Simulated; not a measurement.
# RuBrO3F, a composed functional: a self-consistent calculation at fixed positions

Program: an electronic-structure code (development build), plane waves with its own PAW datasets. The cell is a crystal's, with a point defect. It was generated, and needn't be a real material.

## Input

Lengths are in Å, energies in eV and positions fractional. Keys for the starting density, mixing and convergence are left out.

```yaml
crystal:
  lattice:
    - [4.261926, -0.047427, 0.076499]
    - [0.249987, 4.053748, -0.077812]
    - [0.370364, 0.178271, 3.88277]
  atoms:
    - { symbol: Ru, position: [0.997199, 0.998053, 0.998467], spin: 2.0 }
    - { symbol: Br, position: [0.505183, 0.498958, 0.498613] }
    - { symbol: O, position: [0.583341, 0.570566, 0.127797] }
    - { symbol: O, position: [0.121317, 0.573918, 0.579763] }
    - { symbol: O, position: [0.576864, 0.129937, 0.573081] }
    - { symbol: F, position: [0.468092, 0.032753, 0.259235] }
kpoints:
  mp_grid: { grid: [3, 3, 3], shift: [0, 0, 0] }
magnetization:
  spin_polarized: true
scf:
  occupations: { method: gaussian, width: 0.0144 }
hamiltonian:
  pseudopotentials: { kind: paw }
  xc:
    exchange: pbe
    correlation: pbe
    exx: { coeff: 0.392, omega: 0.109 }
total_charge: 1
basis:
  ecutwfc: 420
```

## Result

The hybrid ran on the mesh above. Its free energy and density were then corrected to a 4×5×5 mesh, by adding the change that a PBE run showed between the two meshes.

- Free energy: -11168.5292 eV per cell, -1861.4215 eV per atom (its zero depends on the PAW datasets)
- Valence electrons: 47
- k-points at the start of the run: 14
- Spin: collinear
- Total spin moment of the cell: about 3.0 μB

Electrons near each atom are the smooth valence density's integral over a sphere (radii in Å: Ru 1.40, Br 1.40, O 0.95, F 0.96). The spheres may overlap, only waves up to 11 Å⁻¹ are summed, and the values aren't ionic charges. The spin moments are the program's own, from other spheres that don't overlap.

| Atom | Electrons | Spin moment, μB |
|---|---|---|
| Ru 1 | 14.05 | 3.12 |
| Br 2 | 9.77 | 0.00 |
| O 3 | 6.07 | 0.02 |
| O 4 | 5.79 | 0.06 |
| O 5 | 6.09 | -0.33 |
| F 6 | 6.96 | -0.30 |

Long-wave Fourier components of the smooth valence density, as its integral over the cell times exp(-iG·r), in electrons:

| h k l | d, Å | Re | Im |
|---|---|---|---|
| 1 0 0 | 4.231 | -3.33 | 0.56 |
| 0 1 0 | 4.056 | 7.92 | -0.18 |
| 0 0 1 | 3.878 | 2.05 | -4.78 |
| 1 0 1 | 3.031 | 11.3 | 10.5 |
| 1 1 0 | 2.999 | 6.51 | 4.83 |
| 1 -1 0 | 2.862 | 2.72 | -2.61 |
| 0 1 1 | 2.841 | 9.73 | -0.37 |
| 0 1 -1 | 2.766 | 7.96 | 5.18 |
| 1 0 -1 | 2.713 | 7.88 | -5.08 |
| 1 1 1 | 2.494 | 4.57 | -6.01 |
| 1 -1 1 | 2.367 | 12.9 | -1.50 |
| 1 1 -1 | 2.267 | 14.5 | -9.67 |
| 1 -1 -1 | 2.244 | 16.2 | 1.48 |
| 2 0 0 | 2.116 | 15.0 | -7.16 |

This state isn't known to be the ground state.
